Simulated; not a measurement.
# TmHg, r2SCAN: a self-consistent calculation at fixed positions

Program: an electronic-structure code (development build), plane waves with its own PAW datasets. The cell is a known structure type with other elements put in, at an estimated volume. It was generated, and needn't be a real material.

## Input

Lengths are in Å, energies in eV and positions fractional. Keys for the starting density, mixing and convergence are left out.

```yaml
crystal:
  lattice:
    - [3.613902, 0.0, 0.0]
    - [0.0, 3.613902, 0.0]
    - [0.0, 0.0, 3.613902]
  atoms:
    - { symbol: Tm, position: [0.5, 0.5, 0.5] }
    - { symbol: Hg, position: [0.0, 0.0, 0.0] }
kpoints:
  mp_grid: { grid: [5, 5, 5], shift: [0.5, 0.5, 0.5] }
magnetization:
  spin_polarized: false
scf:
  occupations: { method: fermi_dirac }
hamiltonian:
  pseudopotentials: { kind: paw }
  xc: r2scan
basis:
  ecutwfc: 500
```

## Result

- Free energy: -26751.0387 eV per cell, -13375.5193 eV per atom (its zero depends on the PAW datasets)
- Energy extrapolated to zero smearing: -26750.8886 eV per cell
- Valence electrons: 43
- k-points at the start of the run: 63 (the crystal's symmetry wasn't imposed)
- Spin: not polarised

Electrons near each atom are the smooth valence density's integral over a sphere (radii in Å: Tm 1.40, Hg 1.40). The spheres may overlap, only waves up to 11 Å⁻¹ are summed, and the values aren't ionic charges.

| Atom | Electrons |
|---|---|
| Tm 1 | 20.88 |
| Hg 2 | 18.87 |

Long-wave Fourier components of the smooth valence density, as its integral over the cell times exp(-iG·r), in electrons:

| h k l | d, Å | Re | Im |
|---|---|---|---|
| 0 0 1 | 3.614 | -2.99 | 0.00 |
| 0 1 0 | 3.614 | -2.99 | 0.00 |
| 1 0 0 | 3.614 | -2.99 | 0.00 |
| 0 1 1 | 2.555 | 25.0 | 0.00 |
| 0 1 -1 | 2.555 | 25.0 | 0.00 |
| 1 0 1 | 2.555 | 25.0 | 0.00 |
| 1 0 -1 | 2.555 | 25.0 | 0.00 |
| 1 1 0 | 2.555 | 25.0 | 0.00 |
| 1 -1 0 | 2.555 | 25.0 | 0.00 |
| 1 1 1 | 2.087 | -4.04 | 0.00 |
| 1 1 -1 | 2.087 | -4.04 | 0.00 |
| 1 -1 1 | 2.087 | -4.04 | 0.00 |
| 1 -1 -1 | 2.087 | -4.04 | 0.00 |
| 0 0 2 | 1.807 | 16.9 | 0.00 |

This state isn't known to be the ground state.
